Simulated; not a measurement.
# Ba2CoO6W, PBE: a self-consistent calculation at fixed positions

Program: an electronic-structure code (development build), plane waves with its own PAW datasets. The cell is disordered. It was generated, and needn't be a real material.

## Input

Lengths are in Å, energies in eV and positions fractional. Keys for the starting density, mixing and convergence are left out.

```yaml
crystal:
  lattice:
    - [4.961792, 0.300347, -1.044672]
    - [-0.96212, 4.555918, 0.927191]
    - [0.575161, 0.094441, 6.100187]
  atoms:
    - { symbol: Ba, position: [0.623135, 0.958855, 0.806222] }
    - { symbol: Ba, position: [0.707414, 0.578574, 0.395412] }
    - { symbol: Co, position: [0.0291, 0.563438, 0.030046] }
    - { symbol: O, position: [0.980791, 0.103803, 0.474867] }
    - { symbol: O, position: [0.631732, 0.420801, 0.966313] }
    - { symbol: O, position: [0.077848, 0.820018, 0.72696] }
    - { symbol: O, position: [0.120182, 0.004108, 0.956881] }
    - { symbol: O, position: [0.35967, 0.370269, 0.105315] }
    - { symbol: O, position: [0.925518, 0.055335, 0.159533] }
    - { symbol: W, position: [0.217455, 0.40551, 0.698073] }
kpoints:
  mp_grid: { grid: [4, 4, 3], shift: [0.0, 0.0, 0.0] }
magnetization:
  spin_polarized: false
scf:
  occupations: { method: gaussian, width: 0.0165 }
  lower_state_search: "off"
hamiltonian:
  pseudopotentials: { kind: paw }
  xc: pbe
basis:
  ecutwfc: 420
```

## Result

- Free energy: -30800.2451 eV per cell, -3080.0245 eV per atom (its zero depends on the PAW datasets)
- Energy extrapolated to zero smearing: -30800.2440 eV per cell
- Valence electrons: 87
- k-points at the start of the run: 26
- Spin: not polarised

Electrons near each atom are the smooth valence density's integral over a sphere (radii in Å: Ba 1.40, Co 1.39, O 0.95, W 1.40). The spheres may overlap, only waves up to 11 Å⁻¹ are summed, and the values aren't ionic charges.

| Atom | Electrons |
|---|---|
| Ba 1 | 7.59 |
| Ba 2 | 7.51 |
| Co 3 | 16.84 |
| O 4 | 5.47 |
| O 5 | 5.58 |
| O 6 | 5.57 |
| O 7 | 5.54 |
| O 8 | 5.51 |
| O 9 | 5.46 |
| W 10 | 12.23 |

Long-wave Fourier components of the smooth valence density, as its integral over the cell times exp(-iG·r), in electrons:

| h k l | d, Å | Re | Im |
|---|---|---|---|
| 0 0 1 | 5.997 | 20.1 | 9.65 |
| 1 0 0 | 4.979 | 22.4 | -5.72 |
| 0 1 0 | 4.598 | -13.2 | -2.40 |
| 0 1 1 | 4.000 | -10.6 | 4.17 |
| 1 0 -1 | 3.992 | -2.63 | -2.51 |
| 1 -1 0 | 3.693 | 7.10 | 0.40 |
| 1 0 1 | 3.688 | 16.4 | -5.12 |
| 1 -1 -1 | 3.469 | -7.21 | -5.71 |
| 0 1 -1 | 3.377 | -6.98 | -0.17 |
| 1 1 0 | 3.132 | -1.35 | 11.4 |
| 0 0 2 | 2.998 | 10.9 | -7.60 |
| 1 -1 1 | 2.898 | -10.8 | -12.1 |
| 1 1 1 | 2.857 | -9.83 | 5.45 |
| 0 1 2 | 2.739 | -13.0 | 6.17 |

This state isn't known to be the ground state.
